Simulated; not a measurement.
# MnSbPd2, PBE0: a self-consistent calculation at fixed positions

Program: an electronic-structure code (development build), plane waves with its own PAW datasets. The cell matches entry 1538225 of the Crystallography Open Database, at 1.029 times its volume per atom.

## Input

Lengths are in Å, energies in eV and positions fractional. Keys for the starting density, mixing and convergence are left out.

```yaml
crystal:
  lattice:
    - [0.0, 3.242594, 3.242594]
    - [3.242594, 0.0, 3.242594]
    - [3.242594, 3.242594, 0.0]
  atoms:
    - { symbol: Mn, position: [0.0, 0.0, 0.0] }
    - { symbol: Sb, position: [0.5, 0.5, 0.5] }
    - { symbol: Pd, position: [0.25, 0.25, 0.25] }
    - { symbol: Pd, position: [0.75, 0.75, 0.75] }
kpoints:
  mp_grid: { grid: [3, 3, 3], shift: [0, 0, 0] }
magnetization:
  spin_polarized: false
scf:
  occupations: { method: fermi_dirac, width: 0.0314 }
hamiltonian:
  pseudopotentials: { kind: paw }
  xc: pbe0
basis:
  ecutwfc: 420
```

## Result

The hybrid ran on the mesh above. Its free energy and density were then corrected to a 5×5×5 mesh, by adding the change that a PBE run showed between the two meshes.

- Free energy: -24333.3005 eV per cell, -6083.3251 eV per atom (its zero depends on the PAW datasets)
- Valence electrons: 66
- k-points at the start of the run: 4
- Spin: not polarised

Electrons near each atom are the smooth valence density's integral over a sphere (radii in Å: Mn 1.40, Sb 1.40, Pd 1.40). The spheres may overlap, only waves up to 11 Å⁻¹ are summed, and the values aren't ionic charges.

| Atom | Electrons |
|---|---|
| Mn 1 | 14.07 |
| Sb 2 | 13.10 |
| Pd 3 | 17.38 |
| Pd 4 | 17.38 |

Long-wave Fourier components of the smooth valence density, as its integral over the cell times exp(-iG·r), in electrons:

| h k l | d, Å | Re | Im |
|---|---|---|---|
| 0 0 1 | 3.744 | 1.25 | 0.00 |
| 0 1 0 | 3.744 | 1.25 | 0.00 |
| 1 0 0 | 3.744 | 1.25 | 0.00 |
| 1 1 1 | 3.744 | 1.25 | 0.00 |
| 0 1 1 | 3.243 | -4.55 | 0.00 |
| 1 0 1 | 3.243 | -4.55 | 0.00 |
| 1 1 0 | 3.243 | -4.55 | 0.00 |
| 0 1 -1 | 2.293 | 33.1 | 0.00 |
| 1 0 -1 | 2.293 | 33.1 | 0.00 |
| 1 1 2 | 2.293 | 33.1 | 0.00 |
| 1 2 1 | 2.293 | 33.1 | 0.00 |
| 1 -1 0 | 2.293 | 33.1 | 0.00 |
| 2 1 1 | 2.293 | 33.1 | 0.00 |
| 0 1 2 | 1.955 | 1.67 | 0.00 |

This state isn't known to be the ground state.
